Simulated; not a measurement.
# S6Si6, r2SCAN: a self-consistent calculation at fixed positions

Program: an electronic-structure code (development build), plane waves with its own PAW datasets. The cell is a known structure type with other elements put in, at an estimated volume. It was generated, and needn't be a real material.

## Input

Lengths are in Å, energies in eV and positions fractional. Keys for the starting density, mixing and convergence are left out.

```yaml
crystal:
  lattice:
    - [0.0, 3.642756, 0.0]
    - [7.775145, -1.821378, 0.0]
    - [-2.330176, 0.0, -9.048618]
  atoms:
    - { symbol: S, position: [0.45971, 0.91942, 0.17264] }
    - { symbol: S, position: [0.54029, 0.08058, 0.82736] }
    - { symbol: S, position: [0.15659, 0.31318, 0.55126] }
    - { symbol: S, position: [0.84341, 0.68682, 0.44874] }
    - { symbol: Si, position: [0.75885, 0.5177, 0.1994] }
    - { symbol: Si, position: [0.24115, 0.4823, 0.8006] }
    - { symbol: Si, position: [0.43676, 0.87352, 0.4173] }
    - { symbol: Si, position: [0.56324, 0.12648, 0.5827] }
    - { symbol: S, position: [0.15828, 0.31656, 0.17774] }
    - { symbol: S, position: [0.84172, 0.68344, 0.82226] }
    - { symbol: Si, position: [0.86261, 0.72522, 0.0809] }
    - { symbol: Si, position: [0.13739, 0.27478, 0.9191] }
kpoints:
  mp_grid: { grid: [5, 3, 2], shift: [0.5, 0.5, 0.5] }
magnetization:
  spin_polarized: false
scf:
  occupations: { method: cold, width: 0.2084 }
  lower_state_search: "off"
hamiltonian:
  pseudopotentials: { kind: paw }
  xc: r2scan
basis:
  ecutwfc: 500
```

## Result

- Free energy: -9265.8340 eV per cell, -772.1528 eV per atom (its zero depends on the PAW datasets)
- Energy extrapolated to zero smearing: -9265.8284 eV per cell
- Valence electrons: 60
- k-points at the start of the run: 15
- Spin: not polarised

Electrons near each atom are the smooth valence density's integral over a sphere (radii in Å: S 1.32, Si 1.40). The spheres may overlap, only waves up to 11 Å⁻¹ are summed, and the values aren't ionic charges.

| Atom | Electrons |
|---|---|
| S 1 | 5.29 |
| S 2 | 5.29 |
| S 3 | 5.30 |
| S 4 | 5.30 |
| Si 5 | 3.44 |
| Si 6 | 3.44 |
| Si 7 | 3.40 |
| Si 8 | 3.40 |
| S 9 | 5.31 |
| S 10 | 5.31 |
| Si 11 | 3.44 |
| Si 12 | 3.44 |

Long-wave Fourier components of the smooth valence density, as the integral over the cell of the density times exp(-iG·r), in electrons:

| h k l | d, Å | Re | Im |
|---|---|---|---|
| 0 0 1 | 9.049 | 1.72 | 0.00 |
| 0 1 0 | 7.529 | -1.99 | 0.00 |
| 0 1 -1 | 6.662 | -5.07 | 0.00 |
| 0 1 1 | 5.187 | 3.74 | 0.00 |
| 0 0 2 | 4.524 | -2.03 | 0.00 |
| 0 1 -2 | 4.392 | 5.58 | 0.00 |
| 0 2 -1 | 3.831 | -6.02 | 0.00 |
| 0 2 0 | 3.765 | -5.68 | 0.00 |
| 1 0 0 | 3.541 | 0.19 | 0.00 |
| 1 -1 0 | 3.541 | 0.19 | 0.00 |
| 0 1 2 | 3.511 | -5.17 | 0.00 |
| 1 0 -1 | 3.365 | 0.46 | 0.00 |
| 1 -1 1 | 3.365 | 0.46 | 0.00 |
| 0 2 -2 | 3.331 | -12.6 | 0.00 |

This state isn't known to be the ground state.
